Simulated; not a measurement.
# DyRh, PBE +U: a self-consistent calculation at fixed positions

Program: an electronic-structure code (development build), plane waves with its own PAW datasets. The cell matches entry 1524191 of the Crystallography Open Database, at 1.044 times its volume per atom.

## Input

Lengths are in Å, energies in eV and positions fractional. Keys for the starting density, mixing and convergence are left out.

```yaml
crystal:
  lattice:
    - [3.44279106, 0.0, 0.0]
    - [0.0, 3.44279106, 0.0]
    - [0.0, 0.0, 3.44279106]
  atoms:
    - { symbol: Dy, position: [0.0, 0.0, 0.0], spin: 5.0 }
    - { symbol: Rh, position: [0.5, 0.5, 0.5], spin: -1.0 }
kpoints:
  mp_grid: { grid: [5, 5, 5], shift: [0.0, 0.0, 0.0] }
magnetization:
  spin_polarized: true
scf:
  occupations: { method: fermi_dirac }
hamiltonian:
  pseudopotentials: { kind: paw }
  xc: pbe
  hubbard:
    projectors: all-electron-ortho-atomic
    sites:
      - { species: Dy, l: f, u_eff: 6.17 }
      - { species: Rh, l: d, u_eff: 2.94 }
basis:
  ecutwfc: 420
```

## Result

- Free energy: -17007.4894 eV per cell, -8503.7447 eV per atom (its zero depends on the PAW datasets)
- Energy extrapolated to zero smearing: -17007.4847 eV per cell
- Valence electrons: 37
- k-points at the start of the run: 63 (the crystal's symmetry wasn't imposed)
- Spin: collinear
- Total spin moment of the cell: about 5.0 μB

Electrons near each atom are the smooth valence density's integral over a sphere (radii in Å: Dy 1.40, Rh 1.40). The spheres may overlap, only waves up to 11 Å⁻¹ are summed, and the values aren't ionic charges. The spin moments are the program's own, from other spheres that don't overlap.

| Atom | Electrons | Spin moment, μB |
|---|---|---|
| Dy 1 | 17.77 | 5.05 |
| Rh 2 | 16.29 | -0.13 |

Long-wave Fourier components of the smooth valence density, as its integral over the cell times exp(-iG·r), in electrons:

| h k l | d, Å | Re | Im |
|---|---|---|---|
| 0 0 1 | 3.443 | 1.67 | 0.00 |
| 0 1 0 | 3.443 | 1.67 | 0.00 |
| 1 0 0 | 3.443 | 1.68 | 0.00 |
| 0 1 1 | 2.434 | 19.2 | 0.00 |
| 0 1 -1 | 2.434 | 19.2 | 0.00 |
| 1 0 1 | 2.434 | 19.2 | 0.00 |
| 1 0 -1 | 2.434 | 19.2 | 0.00 |
| 1 1 0 | 2.434 | 19.2 | 0.00 |
| 1 -1 0 | 2.434 | 19.2 | 0.00 |
| 1 1 1 | 1.988 | 1.90 | 0.00 |
| 1 1 -1 | 1.988 | 1.91 | 0.00 |
| 1 -1 1 | 1.988 | 1.91 | 0.00 |
| 1 -1 -1 | 1.988 | 1.90 | 0.00 |
| 0 0 2 | 1.721 | 12.0 | 0.00 |

This state isn't known to be the ground state. An open f shell has many self-consistent states, and a run often ends in a higher one.
